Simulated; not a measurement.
# Li2Br4Cs2, PBE: a self-consistent calculation at fixed positions

Program: an electronic-structure code (development build), plane waves with its own PAW datasets. The cell is a slab in vacuum. It was generated, and needn't be a real material.

## Input

Lengths are in Å, energies in eV and positions fractional. Keys for the starting density, mixing and convergence are left out.

```yaml
crystal:
  lattice:
    - [9.807295, 0.0, 0.0]
    - [-0.162707, -7.502725, 0.0]
    - [0.0, 0.0, 15.890024]
  atoms:
    - { symbol: Li, position: [0.081675, 0.229135, 0.197788] }
    - { symbol: Li, position: [0.317174, 0.773574, 0.111672] }
    - { symbol: Br, position: [0.231146, 0.00164, 0.177116] }
    - { symbol: Br, position: [0.228892, 0.540083, 0.154954] }
    - { symbol: Br, position: [0.591351, 0.727031, 0.135405] }
    - { symbol: Br, position: [0.837223, 0.237318, 0.175268] }
    - { symbol: Cs, position: [0.945823, 0.757172, 0.128835] }
    - { symbol: Cs, position: [0.539599, 0.266062, 0.198558] }
kpoints:
  mp_grid: { grid: [2, 3, 1], shift: [0.5, 0.5, 0.0] }
magnetization:
  spin_polarized: false
scf:
  occupations: { method: fermi_dirac }
  lower_state_search: "off"
hamiltonian:
  pseudopotentials: { kind: paw }
  xc: pbe
basis:
  ecutwfc: 420
```

## Result

- Free energy: -22894.9050 eV per cell, -2861.8631 eV per atom (its zero depends on the PAW datasets)
- Energy extrapolated to zero smearing: -22894.9050 eV per cell
- Valence electrons: 52
- k-points at the start of the run: 3
- Spin: not polarised

Electrons near each atom are the smooth valence density's integral over a sphere (radii in Å: Li 1.40, Br 1.40, Cs 1.40). The spheres may overlap, only waves up to 11 Å⁻¹ are summed, and the values aren't ionic charges.

| Atom | Electrons |
|---|---|
| Li 1 | 2.74 |
| Li 2 | 3.32 |
| Br 3 | 6.19 |
| Br 4 | 6.18 |
| Br 5 | 6.07 |
| Br 6 | 6.13 |
| Cs 7 | 6.70 |
| Cs 8 | 6.71 |

Long-wave Fourier components of the smooth valence density, as its integral over the cell times exp(-iG·r), in electrons:

| h k l | d, Å | Re | Im |
|---|---|---|---|
| 0 0 1 | 15.890 | 26.3 | -42.0 |
| 1 0 0 | 9.805 | 0.46 | -3.00 |
| 1 0 1 | 8.344 | -1.45 | -1.41 |
| 1 0 -1 | 8.344 | 3.78 | -1.50 |
| 0 0 2 | 7.945 | -18.7 | -38.6 |
| 0 1 0 | 7.503 | 0.04 | 1.56 |
| 0 1 1 | 6.785 | -2.50 | 5.20 |
| 0 1 -1 | 6.785 | 1.15 | 6.11 |
| 1 0 2 | 6.173 | -1.40 | -0.02 |
| 1 0 -2 | 6.173 | 3.65 | 3.02 |
| 1 -1 0 | 6.022 | -1.66 | -2.26 |
| 1 1 0 | 5.897 | 5.51 | 0.74 |
| 1 -1 1 | 5.631 | -2.65 | 1.72 |
| 1 -1 -1 | 5.631 | 2.01 | -1.70 |

This state isn't known to be the ground state.
